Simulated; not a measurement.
# CsI, LDA with spin-orbit coupling: a self-consistent calculation at fixed positions

Program: an electronic-structure code (development build), plane waves with its own PAW datasets. The cell matches entry 9008790 of the Crystallography Open Database, at 0.974 times its volume per atom.

## Input

Lengths are in Å, energies in eV and positions fractional. Keys for the starting density, mixing and convergence are left out.

```yaml
crystal:
  lattice:
    - [4.52744, 0.0, 0.0]
    - [0.0, 4.52744, 0.0]
    - [0.0, 0.0, 4.52744]
  atoms:
    - { symbol: Cs, position: [0.0, 0.0, 0.0] }
    - { symbol: I, position: [0.5, 0.5, 0.5] }
kpoints:
  mp_grid: { grid: [4, 4, 4], shift: [0.5, 0.5, 0.5] }
magnetization:
  noncollinear: true
  spin_orbit: true
scf:
  occupations: { method: methfessel_paxton, width: 0.0181 }
hamiltonian:
  pseudopotentials: { kind: paw_fr }
  xc: lda
basis:
  ecutwfc: 420
```

## Result

- Free energy: -12870.9189 eV per cell, -6435.4595 eV per atom (its zero depends on the PAW datasets)
- Energy extrapolated to zero smearing: -12870.9189 eV per cell
- Valence electrons: 26
- k-points at the start of the run: 4
- Spin: spinor wavefunctions, with every site's spin moment under 0.01 μB

Electrons near each atom are the smooth valence density's integral over a sphere (radii in Å: Cs 1.40, I 1.40). The spheres may overlap, only waves up to 11 Å⁻¹ are summed, and the values aren't ionic charges.

| Atom | Electrons |
|---|---|
| Cs 1 | 6.67 |
| I 2 | 15.12 |

Long-wave Fourier components of the smooth valence density, as its integral over the cell times exp(-iG·r), in electrons:

| h k l | d, Å | Re | Im |
|---|---|---|---|
| 0 0 1 | 4.527 | -8.06 | 0.00 |
| 0 1 0 | 4.527 | -8.06 | 0.00 |
| 1 0 0 | 4.527 | -8.06 | 0.00 |
| 0 1 1 | 3.201 | 14.1 | 0.00 |
| 0 1 -1 | 3.201 | 14.1 | 0.00 |
| 1 0 1 | 3.201 | 14.1 | 0.00 |
| 1 0 -1 | 3.201 | 14.1 | 0.00 |
| 1 1 0 | 3.201 | 14.1 | 0.00 |
| 1 -1 0 | 3.201 | 14.1 | 0.00 |
| 1 1 1 | 2.614 | -6.66 | 0.00 |
| 1 1 -1 | 2.614 | -6.66 | 0.00 |
| 1 -1 1 | 2.614 | -6.66 | 0.00 |
| 1 -1 -1 | 2.614 | -6.66 | 0.00 |
| 0 0 2 | 2.264 | 8.80 | 0.00 |

This state isn't known to be the ground state.
